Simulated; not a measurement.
# HgPd, r2SCANh: a self-consistent calculation at fixed positions

Program: an electronic-structure code (development build), plane waves with its own PAW datasets. The cell is strained, with displaced atoms. It was generated, and needn't be a real material.

## Input

Lengths are in Å, energies in eV and positions fractional. Keys for the starting density, mixing and convergence are left out.

```yaml
crystal:
  lattice:
    - [2.978873, -0.092257, 0.079668]
    - [-0.092257, 2.976229, 0.02199]
    - [0.097466, 0.026902, 3.574217]
  atoms:
    - { symbol: Hg, position: [0.007834, 0.962014, 0.988069] }
    - { symbol: Pd, position: [0.502923, 0.500404, 0.493143] }
kpoints:
  mp_grid: { grid: [4, 4, 4], shift: [0, 0, 0] }
magnetization:
  spin_polarized: false
scf:
  occupations: { method: fermi_dirac, width: 0.0135 }
hamiltonian:
  pseudopotentials: { kind: paw }
  xc: r2scanh
basis:
  ecutwfc: 500
```

## Result

The hybrid ran on the mesh above. Its free energy and density were then corrected to a 6×6×5 mesh, by adding the change that an r2SCAN run showed between the two meshes.

- Free energy: -20812.2641 eV per cell, -10406.1321 eV per atom (its zero depends on the PAW datasets)
- Valence electrons: 38
- k-points at the start of the run: 36
- Spin: not polarised

Electrons near each atom are the smooth valence density's integral over a sphere (radii in Å: Hg 1.40, Pd 1.40). The spheres may overlap, only waves up to 11 Å⁻¹ are summed, and the values aren't ionic charges.

| Atom | Electrons |
|---|---|
| Hg 1 | 18.86 |
| Pd 2 | 17.49 |

Long-wave Fourier components of the smooth valence density, as its integral over the cell times exp(-iG·r), in electrons:

| h k l | d, Å | Re | Im |
|---|---|---|---|
| 0 0 1 | 3.570 | 0.95 | 0.49 |
| 0 1 0 | 2.972 | 0.44 | 2.98 |
| 1 0 0 | 2.971 | 0.78 | -0.40 |
| 1 0 1 | 2.348 | 18.9 | 0.48 |
| 0 1 1 | 2.304 | 18.0 | 3.30 |
| 0 1 -1 | 2.265 | 18.0 | 1.11 |
| 1 0 -1 | 2.225 | 17.6 | -1.65 |
| 1 -1 0 | 2.170 | 16.8 | -2.62 |
| 1 1 0 | 2.038 | 15.5 | 1.34 |
| 1 -1 1 | 1.877 | 0.11 | -1.66 |
| 1 -1 -1 | 1.832 | -0.19 | -2.00 |
| 1 1 1 | 1.809 | 0.00 | 1.57 |
| 0 0 2 | 1.785 | 12.4 | 1.48 |
| 1 1 -1 | 1.734 | 0.17 | 1.06 |

This state isn't known to be the ground state.
